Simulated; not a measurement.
# Mo2Te2Co2, PBE: a self-consistent calculation at fixed positions

Program: an electronic-structure code (development build), plane waves with its own PAW datasets. The cell is strained, with displaced atoms. It was generated, and needn't be a real material.

## Input

Lengths are in Å, energies in eV and positions fractional. Keys for the starting density, mixing and convergence are left out.

```yaml
crystal:
  lattice:
    - [5.118416, 0.002099, 0.034935]
    - [0.002023, 5.057868, 0.145694]
    - [0.058921, 0.255027, 8.670852]
  atoms:
    - { symbol: Mo, position: [0.964235, 0.045823, 0.52079] }
    - { symbol: Mo, position: [0.526043, 0.461906, 0.469098] }
    - { symbol: Te, position: [0.024398, 0.935615, 0.997897] }
    - { symbol: Te, position: [0.552751, 0.523458, 0.963668] }
    - { symbol: Co, position: [0.997615, 0.467695, 0.261729] }
    - { symbol: Co, position: [0.542374, 0.964653, 0.730154] }
kpoints:
  mp_grid: { grid: [4, 4, 2], shift: [0.5, 0.5, 0.0] }
magnetization:
  spin_polarized: false
scf:
  occupations: { method: fermi_dirac }
  lower_state_search: "off"
hamiltonian:
  pseudopotentials: { kind: paw }
  xc: pbe
basis:
  ecutwfc: 420
```

## Result

- Free energy: -34109.2712 eV per cell, -5684.8785 eV per atom (its zero depends on the PAW datasets)
- Energy extrapolated to zero smearing: -34108.9992 eV per cell
- Valence electrons: 94
- k-points at the start of the run: 16
- Spin: not polarised

Electrons near each atom are the smooth valence density's integral over a sphere (radii in Å: Mo 1.40, Te 1.40, Co 1.39). The spheres may overlap, only waves up to 11 Å⁻¹ are summed, and the values aren't ionic charges.

| Atom | Electrons |
|---|---|
| Mo 1 | 11.96 |
| Mo 2 | 11.95 |
| Te 3 | 13.81 |
| Te 4 | 13.82 |
| Co 5 | 15.86 |
| Co 6 | 15.91 |

Long-wave Fourier components of the smooth valence density, as its integral over the cell times exp(-iG·r), in electrons:

| h k l | d, Å | Re | Im |
|---|---|---|---|
| 0 0 1 | 8.659 | 0.60 | 2.66 |
| 1 0 0 | 5.118 | 0.95 | 10.8 |
| 0 1 0 | 5.051 | -1.09 | 1.38 |
| 0 1 1 | 4.478 | -7.92 | 40.8 |
| 1 0 1 | 4.433 | -2.93 | -30.2 |
| 1 0 -1 | 4.380 | 5.92 | 25.1 |
| 0 0 2 | 4.330 | 13.5 | 5.38 |
| 0 1 -1 | 4.257 | 5.42 | -17.1 |
| 1 1 0 | 3.596 | 10.8 | -4.49 |
| 1 -1 0 | 3.595 | 10.1 | 2.20 |
| 0 1 2 | 3.386 | 1.40 | -13.8 |
| 1 1 1 | 3.382 | 2.64 | -0.60 |
| 1 -1 -1 | 3.358 | 10.5 | -12.3 |
| 1 0 2 | 3.328 | 0.34 | -2.88 |

This state isn't known to be the ground state.
